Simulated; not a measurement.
# Ce4Sb4Au4, a composed functional: a self-consistent calculation at fixed positions

Program: an electronic-structure code (development build), plane waves with its own PAW datasets. The cell is strained, with displaced atoms. It was generated, and needn't be a real material.

## Input

Lengths are in Å, energies in eV and positions fractional. Keys for the starting density, mixing and convergence are left out.

```yaml
crystal:
  lattice:
    - [4.62344, -0.031819, 0.024492]
    - [-2.339271, 3.975324, -0.005726]
    - [0.088301, 0.027143, 16.700105]
  atoms:
    - { symbol: Ce, position: [0.001943, 0.984952, 0.002266] }
    - { symbol: Ce, position: [0.017107, 0.018924, 0.481581] }
    - { symbol: Sb, position: [0.314259, 0.630825, 0.110805] }
    - { symbol: Sb, position: [0.646725, 0.309284, 0.61378] }
    - { symbol: Sb, position: [0.365851, 0.696684, 0.369832] }
    - { symbol: Sb, position: [0.681147, 0.375803, 0.881165] }
    - { symbol: Au, position: [0.65994, 0.315593, 0.175253] }
    - { symbol: Au, position: [0.323561, 0.631557, 0.665592] }
    - { symbol: Au, position: [0.68134, 0.369525, 0.335782] }
    - { symbol: Au, position: [0.392442, 0.694169, 0.851385] }
    - { symbol: Ce, position: [0.009583, 0.020263, 0.262552] }
    - { symbol: Ce, position: [0.005449, 0.014523, 0.748705] }
kpoints:
  mp_grid: { grid: [5, 5, 1], shift: [0.5, 0.5, 0.5] }
magnetization:
  spin_polarized: false
scf:
  occupations: { method: fermi_dirac, width: 0.0206 }
  lower_state_search: "off"
hamiltonian:
  pseudopotentials: { kind: paw }
  xc: { exchange: { rpw86: 0.53, slater: 0.47 }, correlation: pbe }
basis:
  ecutwfc: 420
```

## Result

- Free energy: -103687.0541 eV per cell, -8640.5878 eV per atom (its zero depends on the PAW datasets)
- Energy extrapolated to zero smearing: -103687.0186 eV per cell
- Valence electrons: 184
- k-points at the start of the run: 13
- Spin: not polarised

Electrons near each atom are the smooth valence density's integral over a sphere (radii in Å: Ce 1.40, Sb 1.40, Au 1.40). The spheres may overlap, only waves up to 11 Å⁻¹ are summed, and the values aren't ionic charges.

| Atom | Electrons |
|---|---|
| Ce 1 | 9.27 |
| Ce 2 | 9.25 |
| Sb 3 | 13.19 |
| Sb 4 | 13.18 |
| Sb 5 | 13.37 |
| Sb 6 | 13.31 |
| Au 7 | 17.95 |
| Au 8 | 17.96 |
| Au 9 | 18.12 |
| Au 10 | 18.00 |
| Ce 11 | 9.45 |
| Ce 12 | 9.34 |

Long-wave Fourier components of the smooth valence density, as its integral over the cell times exp(-iG·r), in electrons:

| h k l | d, Å | Re | Im |
|---|---|---|---|
| 0 0 1 | 16.699 | 0.51 | -3.56 |
| 0 0 2 | 8.350 | -28.4 | 6.62 |
| 0 0 3 | 5.566 | 6.48 | 5.55 |
| 0 0 4 | 4.175 | -48.2 | 0.14 |
| 1 -1 0 | 4.017 | -15.4 | 2.01 |
| 1 0 0 | 3.968 | -27.1 | 2.27 |
| 0 1 0 | 3.959 | -26.2 | -0.73 |
| 1 -1 1 | 3.912 | -17.6 | 5.72 |
| 1 -1 -1 | 3.899 | 18.0 | -0.75 |
| 1 0 1 | 3.870 | 13.9 | -3.49 |
| 0 1 1 | 3.855 | -18.2 | 4.42 |
| 1 0 -1 | 3.852 | -16.0 | 1.93 |
| 0 1 -1 | 3.849 | 14.1 | 4.78 |
| 1 -1 2 | 3.630 | 10.7 | 5.11 |

This state isn't known to be the ground state.
